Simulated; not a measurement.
# CrAs, r2SCAN: a self-consistent calculation at fixed positions

Program: an electronic-structure code (development build), plane waves with its own PAW datasets. The cell is a known structure type with other elements put in, at an estimated volume. It was generated, and needn't be a real material.

## Input

Lengths are in Å, energies in eV and positions fractional. Keys for the starting density, mixing and convergence are left out.

```yaml
crystal:
  lattice:
    - [0.0, 2.63861306, 2.63861306]
    - [2.63861306, 0.0, 2.63861306]
    - [2.63861306, 2.63861306, 0.0]
  atoms:
    - { symbol: Cr, position: [0.0, 0.0, 0.0], spin: 3.0 }
    - { symbol: As, position: [0.5, 0.5, 0.5] }
kpoints:
  mp_grid: { grid: [6, 6, 6], shift: [0.0, 0.0, 0.0] }
magnetization:
  spin_polarized: true
scf:
  occupations: { method: fermi_dirac }
hamiltonian:
  pseudopotentials: { kind: paw }
  xc: r2scan
basis:
  ecutwfc: 500
```

## Result

- Free energy: -8247.8077 eV per cell, -4123.9039 eV per atom (its zero depends on the PAW datasets)
- Energy extrapolated to zero smearing: -8247.7930 eV per cell
- Valence electrons: 29
- k-points at the start of the run: 16
- Spin: collinear
- Total spin moment of the cell: about 3.0 μB

Electrons near each atom are the smooth valence density's integral over a sphere (radii in Å: Cr 1.40, As 1.40). The spheres may overlap, only waves up to 11 Å⁻¹ are summed, and the values aren't ionic charges. The spin moments are the program's own, from other spheres that don't overlap.

| Atom | Electrons | Spin moment, μB |
|---|---|---|
| Cr 1 | 13.06 | 3.15 |
| As 2 | 14.25 | -0.26 |

Long-wave Fourier components of the smooth valence density, as the integral over the cell of the density times exp(-iG·r), in electrons:

| h k l | d, Å | Re | Im |
|---|---|---|---|
| 0 0 1 | 3.047 | -0.75 | 0.00 |
| 0 1 0 | 3.047 | -0.75 | 0.00 |
| 1 0 0 | 3.047 | -0.75 | 0.00 |
| 1 1 1 | 3.047 | -0.75 | 0.00 |
| 0 1 1 | 2.639 | 17.7 | 0.00 |
| 1 0 1 | 2.639 | 17.7 | 0.00 |
| 1 1 0 | 2.639 | 17.7 | 0.00 |
| 0 1 -1 | 1.866 | 12.8 | 0.00 |
| 1 0 -1 | 1.866 | 12.8 | 0.00 |
| 1 1 2 | 1.866 | 12.8 | 0.00 |
| 1 2 1 | 1.866 | 12.8 | 0.00 |
| 1 -1 0 | 1.866 | 12.8 | 0.00 |
| 2 1 1 | 1.866 | 12.8 | 0.00 |
| 0 1 2 | 1.591 | -0.46 | 0.00 |

This state isn't known to be the ground state.
